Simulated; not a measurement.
# Cs2Os2Zn2Te6, PBE +U: a self-consistent calculation at fixed positions

Program: an electronic-structure code (development build), plane waves with its own PAW datasets. The cell is a known structure type with other elements put in, at an estimated volume. It was generated, and needn't be a real material.

## Input

Lengths are in Å, energies in eV and positions fractional. Keys for the starting density, mixing and convergence are left out.

```yaml
crystal:
  lattice:
    - [4.370738, 0.0, 0.0]
    - [2.185369, -8.006676, 0.0]
    - [0.0, 0.0, -11.64406]
  atoms:
    - { symbol: Cs, position: [0.74199, 0.51602, 0.75] }
    - { symbol: Cs, position: [0.25801, 0.48398, 0.25] }
    - { symbol: Os, position: [0.0, 0.0, 0.0] }
    - { symbol: Os, position: [0.0, 0.0, 0.5] }
    - { symbol: Zn, position: [0.45906, 0.08188, 0.75] }
    - { symbol: Zn, position: [0.54094, 0.91812, 0.25] }
    - { symbol: Te, position: [0.37257, 0.25486, 0.93407] }
    - { symbol: Te, position: [0.62743, 0.74514, 0.43407] }
    - { symbol: Te, position: [0.62743, 0.74514, 0.06593] }
    - { symbol: Te, position: [0.37257, 0.25486, 0.56593] }
    - { symbol: Te, position: [0.05849, 0.88302, 0.75] }
    - { symbol: Te, position: [0.94151, 0.11698, 0.25] }
kpoints:
  mp_grid: { grid: [4, 3, 2], shift: [0.0, 0.5, 0.5] }
magnetization:
  spin_polarized: false
scf:
  occupations: { method: fermi_dirac, width: 0.0287 }
  lower_state_search: "off"
hamiltonian:
  pseudopotentials: { kind: paw }
  xc: pbe
  hubbard:
    projectors: all-electron-ortho-atomic
    sites: [{ species: Zn, l: d, u_eff: 2.64 }]
basis:
  ecutwfc: 420
```

## Result

- Free energy: -82626.5434 eV per cell, -6885.5453 eV per atom (its zero depends on the PAW datasets)
- Energy extrapolated to zero smearing: -82626.5150 eV per cell
- Valence electrons: 170
- k-points at the start of the run: 7
- Spin: not polarised

Electrons near each atom are the smooth valence density's integral over a sphere (radii in Å: Cs 1.40, Os 1.40, Zn 1.40, Te 1.40). The spheres may overlap, only waves up to 11 Å⁻¹ are summed, and the values aren't ionic charges.

| Atom | Electrons |
|---|---|
| Cs 1 | 6.69 |
| Cs 2 | 6.69 |
| Os 3 | 14.24 |
| Os 4 | 14.24 |
| Zn 5 | 11.31 |
| Zn 6 | 11.31 |
| Te 7 | 14.07 |
| Te 8 | 14.07 |
| Te 9 | 14.07 |
| Te 10 | 14.07 |
| Te 11 | 14.09 |
| Te 12 | 14.09 |

Eigenvalues of the Hubbard occupation matrices (for one spin):

- Zn 5 3d: 1.00 1.00 1.00 1.00 1.00
- Zn 6 3d: 1.00 1.00 1.00 1.00 1.00

Long-wave Fourier components of the smooth valence density, as its integral over the cell times exp(-iG·r), in electrons:

| h k l | d, Å | Re | Im |
|---|---|---|---|
| 0 1 0 | 8.007 | 54.1 | 0.00 |
| 0 1 1 | 6.598 | 13.2 | 0.00 |
| 0 1 -1 | 6.598 | -13.2 | 0.00 |
| 0 0 2 | 5.822 | 2.70 | 0.00 |
| 0 1 2 | 4.709 | -1.40 | 0.00 |
| 0 1 -2 | 4.709 | -1.40 | 0.00 |
| 1 0 0 | 4.216 | -6.83 | 0.00 |
| 1 1 0 | 4.216 | -6.82 | 0.00 |
| 0 2 0 | 4.003 | -2.23 | 0.00 |
| 1 0 1 | 3.965 | 17.3 | 0.00 |
| 1 0 -1 | 3.965 | -17.3 | 0.00 |
| 1 1 1 | 3.965 | -17.3 | 0.00 |
| 1 1 -1 | 3.965 | 17.3 | 0.00 |
| 0 2 1 | 3.786 | -5.47 | 0.00 |

This state isn't known to be the ground state.
